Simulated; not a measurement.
# Te4Mo4Sb2, PBE: a self-consistent calculation at fixed positions

Program: an electronic-structure code (development build), plane waves with its own PAW datasets. The cell is a known structure type with other elements put in, at an estimated volume. It was generated, and needn't be a real material.

## Input

Lengths are in Å, energies in eV and positions fractional. Keys for the starting density, mixing and convergence are left out.

```yaml
crystal:
  lattice:
    - [7.084937, 0.0, 0.0]
    - [0.0, 3.463785, 0.0]
    - [-2.711318, 0.0, 9.814606]
  atoms:
    - { symbol: Te, position: [0.2783, 0.25, 0.9891] }
    - { symbol: Te, position: [0.7217, 0.75, 0.0109] }
    - { symbol: Mo, position: [0.6645, 0.25, 0.4802] }
    - { symbol: Mo, position: [0.3355, 0.75, 0.5198] }
    - { symbol: Sb, position: [0.9971, 0.25, 0.3378] }
    - { symbol: Sb, position: [0.0029, 0.75, 0.6622] }
    - { symbol: Te, position: [0.526, 0.25, 0.6933] }
    - { symbol: Te, position: [0.474, 0.75, 0.3067] }
    - { symbol: Mo, position: [0.8943, 0.25, 0.8857] }
    - { symbol: Mo, position: [0.1057, 0.75, 0.1143] }
kpoints:
  mp_grid: { grid: [3, 5, 2], shift: [0.0, 0.5, 0.5] }
magnetization:
  spin_polarized: false
scf:
  occupations: { method: fermi_dirac }
  lower_state_search: "off"
hamiltonian:
  pseudopotentials: { kind: paw }
  xc: pbe
basis:
  ecutwfc: 420
```

## Result

- Free energy: -60712.5321 eV per cell, -6071.2532 eV per atom (its zero depends on the PAW datasets)
- Energy extrapolated to zero smearing: -60712.4442 eV per cell
- Valence electrons: 150
- k-points at the start of the run: 9
- Spin: not polarised

Electrons near each atom are the smooth valence density's integral over a sphere (radii in Å: Te 1.40, Mo 1.40, Sb 1.40). The spheres may overlap, only waves up to 11 Å⁻¹ are summed, and the values aren't ionic charges.

| Atom | Electrons |
|---|---|
| Te 1 | 14.29 |
| Te 2 | 14.29 |
| Mo 3 | 12.67 |
| Mo 4 | 12.67 |
| Sb 5 | 12.99 |
| Sb 6 | 12.99 |
| Te 7 | 14.38 |
| Te 8 | 14.38 |
| Mo 9 | 12.66 |
| Mo 10 | 12.66 |

Long-wave Fourier components of the smooth valence density, as its integral over the cell times exp(-iG·r), in electrons:

| h k l | d, Å | Re | Im |
|---|---|---|---|
| 0 0 1 | 9.815 | -1.55 | 0.00 |
| 1 0 0 | 6.829 | 0.37 | 0.00 |
| 1 0 -1 | 6.471 | 26.9 | 0.00 |
| 1 0 1 | 5.014 | 7.82 | 0.00 |
| 0 0 2 | 4.907 | 19.6 | 0.00 |
| 1 0 -2 | 4.609 | 7.32 | 0.00 |
| 1 0 2 | 3.561 | -13.9 | 0.00 |
| 2 0 -1 | 3.530 | -19.0 | 0.00 |
| 2 0 0 | 3.415 | 15.7 | 0.00 |
| 1 0 -3 | 3.314 | -3.45 | 0.00 |
| 0 0 3 | 3.272 | 31.5 | 0.00 |
| 0 1 1 | 3.266 | 12.9 | 0.00 |
| 0 1 -1 | 3.266 | -12.9 | 0.00 |
| 2 0 -2 | 3.236 | -30.2 | 0.00 |

This state isn't known to be the ground state.
